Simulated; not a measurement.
# NaF2H, PBE: a self-consistent calculation at fixed positions

Program: an electronic-structure code (development build), plane waves with its own PAW datasets. The cell matches entry 1010487 of the Crystallography Open Database, at 1.042 times its volume per atom.

## Input

Lengths are in Å, energies in eV and positions fractional. Keys for the starting density, mixing and convergence are left out.

```yaml
crystal:
  lattice:
    - [0.0, -1.893934, 3.017323]
    - [1.210545, -1.456561, -3.017323]
    - [5.241945, 0.0, 0.0]
  atoms:
    - { symbol: Na, position: [0.0, 0.0, 0.0] }
    - { symbol: F, position: [0.5833, 0.1666, 0.2501] }
    - { symbol: F, position: [0.4167, 0.8334, 0.7499] }
    - { symbol: H, position: [0.5, 0.0, 0.5] }
kpoints:
  mp_grid: { grid: [6, 6, 4], shift: [0.0, 0.0, 0.0] }
magnetization:
  spin_polarized: false
scf:
  occupations: { method: fermi_dirac }
  lower_state_search: "off"
hamiltonian:
  pseudopotentials: { kind: paw }
  xc: pbe
basis:
  ecutwfc: 420
```

## Result

- Free energy: -3122.3868 eV per cell, -780.5967 eV per atom (its zero depends on the PAW datasets)
- Energy extrapolated to zero smearing: -3122.3868 eV per cell
- Valence electrons: 24
- k-points at the start of the run: 47
- Spin: not polarised

Electrons near each atom are the smooth valence density's integral over a sphere (radii in Å: Na 1.40, F 0.96, H 0.66). The spheres may overlap, only waves up to 11 Å⁻¹ are summed, and the values aren't ionic charges.

| Atom | Electrons |
|---|---|
| Na 1 | 8.29 |
| F 2 | 6.74 |
| F 3 | 6.74 |
| H 4 | 0.75 |

Long-wave Fourier components of the smooth valence density, as its integral over the cell times exp(-iG·r), in electrons:

| h k l | d, Å | Re | Im |
|---|---|---|---|
| 0 0 1 | 4.822 | 7.03 | 0.00 |
| 0 1 1 | 3.017 | -3.36 | 0.00 |
| 1 0 0 | 3.017 | -3.36 | 0.00 |
| 1 -1 0 | 3.017 | -3.36 | 0.00 |
| 0 1 0 | 2.838 | 12.3 | 0.00 |
| 1 0 1 | 2.838 | 12.3 | 0.00 |
| 1 -1 -1 | 2.838 | 12.3 | 0.00 |
| 0 0 2 | 2.411 | -3.24 | 0.00 |
| 0 1 2 | 2.347 | 1.63 | 0.00 |
| 1 0 -1 | 2.347 | 1.63 | 0.00 |
| 1 -1 1 | 2.347 | 1.63 | 0.00 |
| 0 1 -1 | 2.110 | 12.6 | 0.00 |
| 1 0 2 | 2.110 | 12.6 | 0.00 |
| 1 -1 -2 | 2.110 | 12.6 | 0.00 |

This state isn't known to be the ground state.
